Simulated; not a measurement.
# FeSnAg2S4, r2SCAN: a self-consistent calculation at fixed positions

Program: an electronic-structure code (development build), plane waves with its own PAW datasets. The cell is strained, with displaced atoms. It was generated, and needn't be a real material.

## Input

Lengths are in Å, energies in eV and positions fractional. Keys for the starting density, mixing and convergence are left out.

```yaml
crystal:
  lattice:
    - [0.019988, 5.523804, -0.01999]
    - [5.593539, 0.019988, 0.089343]
    - [2.721468, 2.790981, -5.332272]
  atoms:
    - { symbol: Fe, position: [0.976483, 0.985916, 0.010488] }
    - { symbol: Sn, position: [0.489618, 0.493104, 0.001763] }
    - { symbol: Ag, position: [0.260792, 0.747092, 0.490886] }
    - { symbol: Ag, position: [0.741595, 0.254037, 0.508326] }
    - { symbol: S, position: [0.372278, 0.374742, 0.742997] }
    - { symbol: S, position: [0.63582, 0.102023, 0.257945] }
    - { symbol: S, position: [0.895787, 0.88957, 0.732466] }
    - { symbol: S, position: [0.115789, 0.646954, 0.256846] }
kpoints:
  mp_grid: { grid: [4, 4, 4], shift: [0.0, 0.0, 0.5] }
magnetization:
  spin_polarized: true
scf:
  occupations: { method: fermi_dirac }
hamiltonian:
  pseudopotentials: { kind: paw }
  xc: r2scan
basis:
  ecutwfc: 500
```

## Result

- Free energy: -29357.4568 eV per cell, -3669.6821 eV per atom (its zero depends on the PAW datasets)
- Energy extrapolated to zero smearing: -29357.4461 eV per cell
- Valence electrons: 92
- k-points at the start of the run: 32
- Spin: collinear
- Total spin moment of the cell: about 4.0 μB

Electrons near each atom are the smooth valence density's integral over a sphere (radii in Å: Fe 1.40, Sn 1.40, Ag 1.40, S 1.32). The spheres may overlap, only waves up to 11 Å⁻¹ are summed, and the values aren't ionic charges. The spin moments are the program's own, from other spheres that don't overlap.

| Atom | Electrons | Spin moment, μB |
|---|---|---|
| Fe 1 | 15.47 | 3.21 |
| Sn 2 | 12.26 | -0.01 |
| Ag 3 | 18.49 | 0.05 |
| Ag 4 | 18.38 | 0.04 |
| S 5 | 5.61 | 0.05 |
| S 6 | 5.58 | 0.06 |
| S 7 | 5.52 | 0.07 |
| S 8 | 5.58 | 0.05 |

Long-wave Fourier components of the smooth valence density, as its integral over the cell times exp(-iG·r), in electrons:

| h k l | d, Å | Re | Im |
|---|---|---|---|
| 0 0 1 | 5.365 | -8.68 | -1.14 |
| 0 1 0 | 5.025 | 3.27 | 1.34 |
| 1 0 1 | 4.926 | 3.64 | 0.35 |
| 1 0 0 | 4.896 | 1.63 | 1.26 |
| 0 1 1 | 4.895 | 6.23 | -0.85 |
| 1 1 1 | 3.944 | -7.29 | 3.22 |
| 1 -1 0 | 3.915 | -6.81 | 1.07 |
| 1 -1 1 | 3.205 | 46.6 | 11.6 |
| 1 1 0 | 3.204 | 46.9 | 15.1 |
| 1 1 2 | 3.152 | 45.7 | -9.65 |
| 1 -1 -1 | 3.122 | 45.3 | -9.56 |
| 0 1 -1 | 3.058 | 1.37 | 1.60 |
| 1 0 2 | 3.012 | 4.19 | -0.38 |
| 1 0 -1 | 2.992 | 5.25 | 1.64 |

This state isn't known to be the ground state.
